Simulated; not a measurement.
# Pt2Yb2Sb2, a composed functional: a self-consistent calculation at fixed positions

Program: an electronic-structure code (development build), plane waves with its own PAW datasets. The cell is a known structure type with other elements put in, then strained and with its atoms displaced. It was generated, and needn't be a real material.

## Input

Lengths are in Å, energies in eV and positions fractional. Keys for the starting density, mixing and convergence are left out.

```yaml
crystal:
  lattice:
    - [4.554789, -0.187088, -0.125096]
    - [-2.439417, 4.086047, -0.035917]
    - [-0.208491, -0.189494, 7.728601]
  atoms:
    - { symbol: Pt, position: [0.319382, 0.63986, 0.04239] }
    - { symbol: Pt, position: [0.654026, 0.34929, 0.506962] }
    - { symbol: Yb, position: [0.089337, 0.031131, 0.265548] }
    - { symbol: Yb, position: [0.959995, 0.952566, 0.702466] }
    - { symbol: Sb, position: [0.33743, 0.6853, 0.448809] }
    - { symbol: Sb, position: [0.713935, 0.414644, 0.999725] }
kpoints:
  mp_grid: { grid: [5, 5, 3], shift: [0.5, 0.5, 0.0] }
magnetization:
  spin_polarized: false
scf:
  occupations: { method: fermi_dirac }
  lower_state_search: standard
hamiltonian:
  pseudopotentials: { kind: paw }
  xc: { exchange: r2scan, correlation: pbe }
basis:
  ecutwfc: 500
```

## Result

- Free energy: -65678.9429 eV per cell, -10946.4905 eV per atom (its zero depends on the PAW datasets)
- Energy extrapolated to zero smearing: -65678.8057 eV per cell
- Valence electrons: 114
- k-points at the start of the run: 38
- Spin: not polarised

Electrons near each atom are the smooth valence density's integral over a sphere (radii in Å: Pt 1.40, Yb 1.40, Sb 1.40). The spheres may overlap, only waves up to 11 Å⁻¹ are summed, and the values aren't ionic charges.

| Atom | Electrons |
|---|---|
| Pt 1 | 17.17 |
| Pt 2 | 17.17 |
| Yb 3 | 22.14 |
| Yb 4 | 22.00 |
| Sb 5 | 13.37 |
| Sb 6 | 13.37 |

Long-wave Fourier components of the smooth valence density, as its integral over the cell times exp(-iG·r), in electrons:

| h k l | d, Å | Re | Im |
|---|---|---|---|
| 0 0 1 | 7.712 | -8.59 | -8.83 |
| 1 -1 0 | 4.092 | 16.7 | -9.80 |
| 0 1 0 | 3.978 | 6.43 | 5.72 |
| 0 0 2 | 3.856 | 9.96 | -8.31 |
| 1 0 0 | 3.807 | 12.7 | -5.12 |
| 1 -1 -1 | 3.652 | -6.10 | 2.74 |
| 0 1 -1 | 3.614 | -9.62 | 2.46 |
| 1 -1 1 | 3.578 | -4.96 | 9.74 |
| 1 0 -1 | 3.518 | 18.1 | -7.81 |
| 0 1 1 | 3.462 | -14.5 | 6.00 |
| 1 0 1 | 3.319 | -21.1 | 0.55 |
| 0 1 -2 | 2.845 | -51.4 | 3.27 |
| 1 -1 -2 | 2.842 | -41.9 | 8.53 |
| 1 0 -2 | 2.814 | -44.8 | 13.8 |

This state isn't known to be the ground state.
